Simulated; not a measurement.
# Zn12La, PBEsol: a self-consistent calculation at fixed positions

Program: an electronic-structure code (development build), plane waves with its own PAW datasets. The cell is a known structure type with other elements put in, then strained and with its atoms displaced. It was generated, and needn't be a real material.

## Input

Lengths are in Å, energies in eV and positions fractional. Keys for the starting density, mixing and convergence are left out.

```yaml
crystal:
  lattice:
    - [0.004683, 0.002645, 5.300657]
    - [4.540572, -4.539146, 2.652076]
    - [4.534384, 4.537641, -2.644045]
  atoms:
    - { symbol: Zn, position: [0.537278, 0.004322, 0.517423] }
    - { symbol: Zn, position: [0.4809, 0.522766, 0.99187] }
    - { symbol: Zn, position: [0.026133, 0.982982, 0.516486] }
    - { symbol: Zn, position: [0.992047, 0.478346, 0.00144] }
    - { symbol: La, position: [0.107749, 0.937986, 0.018356] }
    - { symbol: Zn, position: [0.955469, 0.381304, 0.313191] }
    - { symbol: Zn, position: [0.332172, 0.666051, 0.369485] }
    - { symbol: Zn, position: [0.98704, 0.683372, 0.647738] }
    - { symbol: Zn, position: [0.689881, 0.339391, 0.644395] }
    - { symbol: Zn, position: [0.549261, 0.758906, 0.786506] }
    - { symbol: Zn, position: [0.21173, 0.250292, 0.759573] }
    - { symbol: Zn, position: [0.473038, 0.220017, 0.204824] }
    - { symbol: Zn, position: [0.774158, 0.752274, 0.238485] }
kpoints:
  mp_grid: { grid: [4, 3, 3], shift: [0.0, 0.5, 0.5] }
magnetization:
  spin_polarized: false
scf:
  occupations: { method: fermi_dirac, width: 0.0115 }
  lower_state_search: "off"
hamiltonian:
  pseudopotentials: { kind: paw }
  xc: pbesol
basis:
  ecutwfc: 420
```

## Result

- Free energy: -45532.3182 eV per cell, -3502.4860 eV per atom (its zero depends on the PAW datasets)
- Energy extrapolated to zero smearing: -45532.3169 eV per cell
- Valence electrons: 155
- k-points at the start of the run: 19
- Spin: not polarised

Electrons near each atom are the smooth valence density's integral over a sphere (radii in Å: Zn 1.40, La 1.40). The spheres may overlap, only waves up to 11 Å⁻¹ are summed, and the values aren't ionic charges.

| Atom | Electrons |
|---|---|
| Zn 1 | 11.35 |
| Zn 2 | 11.45 |
| Zn 3 | 11.47 |
| Zn 4 | 11.56 |
| La 5 | 8.26 |
| Zn 6 | 11.26 |
| Zn 7 | 11.27 |
| Zn 8 | 11.34 |
| Zn 9 | 11.24 |
| Zn 10 | 11.37 |
| Zn 11 | 11.29 |
| Zn 12 | 11.21 |
| Zn 13 | 11.47 |

Long-wave Fourier components of the smooth valence density, as its integral over the cell times exp(-iG·r), in electrons:

| h k l | d, Å | Re | Im |
|---|---|---|---|
| 0 1 0 | 6.420 | -13.0 | 7.19 |
| 0 0 1 | 6.418 | -9.38 | 1.25 |
| 1 1 0 | 4.581 | -9.94 | -4.23 |
| 1 0 0 | 4.580 | 0.92 | 1.46 |
| 1 1 -1 | 4.576 | -13.2 | -7.76 |
| 1 0 -1 | 4.574 | -6.30 | -6.31 |
| 0 1 -1 | 4.540 | -21.3 | -4.66 |
| 0 1 1 | 4.537 | -20.6 | 0.54 |
| 1 0 1 | 3.225 | -1.84 | -5.07 |
| 1 1 1 | 3.225 | 1.63 | -3.94 |
| 1 2 0 | 3.225 | -1.23 | 11.2 |
| 1 -1 0 | 3.224 | 0.61 | -4.63 |
| 1 2 -1 | 3.223 | 3.46 | 6.82 |
| 1 -1 -1 | 3.221 | 13.6 | -4.53 |

This state isn't known to be the ground state.
